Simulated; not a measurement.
# Os2LuSi2, PBEsol: a self-consistent calculation at fixed positions

Program: an electronic-structure code (development build), plane waves with its own PAW datasets. The cell is strained, with displaced atoms. It was generated, and needn't be a real material.

## Input

Lengths are in Å, energies in eV and positions fractional. Keys for the starting density, mixing and convergence are left out.

```yaml
crystal:
  lattice:
    - [0.083677, 4.184733, -0.039204]
    - [4.123184, 0.083677, -0.019631]
    - [2.126241, 2.179756, -5.007756]
  atoms:
    - { symbol: Os, position: [0.69801, 0.231454, 0.50735] }
    - { symbol: Os, position: [0.259549, 0.743621, 0.516553] }
    - { symbol: Lu, position: [0.960632, 0.999376, 0.989382] }
    - { symbol: Si, position: [0.375881, 0.379704, 0.217117] }
    - { symbol: Si, position: [0.643503, 0.562431, 0.750633] }
kpoints:
  mp_grid: { grid: [5, 5, 4], shift: [0.0, 0.0, 0.0] }
magnetization:
  spin_polarized: false
scf:
  occupations: { method: fermi_dirac }
  lower_state_search: "off"
hamiltonian:
  pseudopotentials: { kind: paw }
  xc: pbesol
basis:
  ecutwfc: 420
```

## Result

- Free energy: -38358.9424 eV per cell, -7671.7885 eV per atom (its zero depends on the PAW datasets)
- Energy extrapolated to zero smearing: -38358.8851 eV per cell
- Valence electrons: 65
- k-points at the start of the run: 51
- Spin: not polarised

Electrons near each atom are the smooth valence density's integral over a sphere (radii in Å: Os 1.40, Lu 1.40, Si 1.40). The spheres may overlap, only waves up to 11 Å⁻¹ are summed, and the values aren't ionic charges.

| Atom | Electrons |
|---|---|
| Os 1 | 15.03 |
| Os 2 | 15.01 |
| Lu 3 | 22.83 |
| Si 4 | 3.74 |
| Si 5 | 4.19 |

Long-wave Fourier components of the smooth valence density, as its integral over the cell times exp(-iG·r), in electrons:

| h k l | d, Å | Re | Im |
|---|---|---|---|
| 0 0 1 | 4.978 | -3.99 | 3.45 |
| 1 0 1 | 3.881 | 20.5 | 6.21 |
| 1 0 0 | 3.830 | 12.1 | 4.36 |
| 0 1 1 | 3.819 | 15.6 | 0.70 |
| 0 1 0 | 3.796 | 17.2 | -0.42 |
| 1 1 1 | 2.996 | 1.00 | 3.49 |
| 1 -1 0 | 2.878 | 0.83 | 2.57 |
| 1 0 2 | 2.623 | 11.4 | 6.01 |
| 0 1 2 | 2.596 | 17.8 | 2.38 |
| 1 1 2 | 2.589 | 29.1 | 6.77 |
| 1 0 -1 | 2.577 | 18.6 | 3.18 |
| 0 1 -1 | 2.574 | 15.9 | -0.93 |
| 1 1 0 | 2.545 | 29.3 | 6.88 |
| 1 -1 1 | 2.498 | 29.1 | 4.32 |

This state isn't known to be the ground state.
